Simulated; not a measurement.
# FeNi, PBE: a self-consistent calculation at fixed positions

Program: an electronic-structure code (development build), plane waves with its own PAW datasets. The cell is a known structure type with other elements put in, at an estimated volume, with no exact symmetry. It was generated, and needn't be a real material.

## Input

Lengths are in Å, energies in eV and positions fractional. Keys for the starting density, mixing and convergence are left out.

```yaml
crystal:
  lattice:
    - [2.62672559, -0.10380447, -0.08383194]
    - [0.02921059, 2.61809259, 0.07178834]
    - [0.06918028, -0.06362778, 3.59243022]
  atoms:
    - { symbol: Fe, position: [0.021239357, 0.97533273, 0.006836067], spin: 3.03, spin_axis: [0.0, 0.0, 1.0] }
    - { symbol: Ni, position: [0.496455153, 0.518966143, 0.495119242], spin: 1.51, spin_axis: [0.86603, 0.0, 0.5] }
kpoints:
  mp_grid: { grid: [7, 7, 5], shift: [0.5, 0.5, 0.5] }
magnetization:
  noncollinear: true
  spin_orbit: false
scf:
  occupations: { method: fermi_dirac }
hamiltonian:
  pseudopotentials: { kind: paw }
  xc: pbe
basis:
  ecutwfc: 420
```

## Result

The moments were held by a constraint that the input above leaves out: spin_locking {"lock_directions": true}.

- Free energy: -10320.1030 eV per cell, -5160.0515 eV per atom (its zero depends on the PAW datasets)
- Energy extrapolated to zero smearing: -10320.0709 eV per cell
- Valence electrons: 34
- k-points at the start of the run: 123
- Spin: spinor wavefunctions
- Total spin moment of the cell: about (0.4, 0.0, 3.0) μB

Electrons near each atom are the smooth valence density's integral over a sphere (radii in Å: Fe 1.40, Ni 1.38). The spheres may overlap, only waves up to 11 Å⁻¹ are summed, and the values aren't ionic charges. The spin moments are the program's own, under a smooth weight round each atom that overlaps its neighbours', so an atom can show some of a neighbour's spin and they needn't add up to the total.

| Atom | Electrons | Spin moment (x, y, z), μB |
|---|---|---|
| Fe 1 | 15.63 | -0.01, 0.00, 2.65 |
| Ni 2 | 17.76 | 0.46, 0.00, 0.30 |

Long-wave Fourier components of the smooth valence density, as its integral over the cell times exp(-iG·r), in electrons:

| h k l | d, Å | Re | Im |
|---|---|---|---|
| 0 0 1 | 3.593 | -2.19 | -0.99 |
| 1 0 0 | 2.629 | -2.30 | -1.68 |
| 0 1 0 | 2.618 | -2.24 | 3.13 |
| 1 0 -1 | 2.134 | 19.8 | -0.90 |
| 0 1 1 | 2.126 | 19.7 | 0.02 |
| 1 0 1 | 2.110 | 19.5 | -0.97 |
| 0 1 -1 | 2.106 | 19.3 | 0.10 |
| 1 -1 0 | 1.883 | 17.3 | -0.83 |
| 1 1 0 | 1.829 | 17.2 | -0.77 |
| 0 0 2 | 1.797 | 16.9 | -0.06 |
| 1 -1 -1 | 1.678 | -2.12 | -2.66 |
| 1 -1 1 | 1.657 | -2.20 | -3.71 |
| 1 1 -1 | 1.631 | -1.89 | 1.52 |
| 1 1 1 | 1.629 | -1.93 | 0.43 |
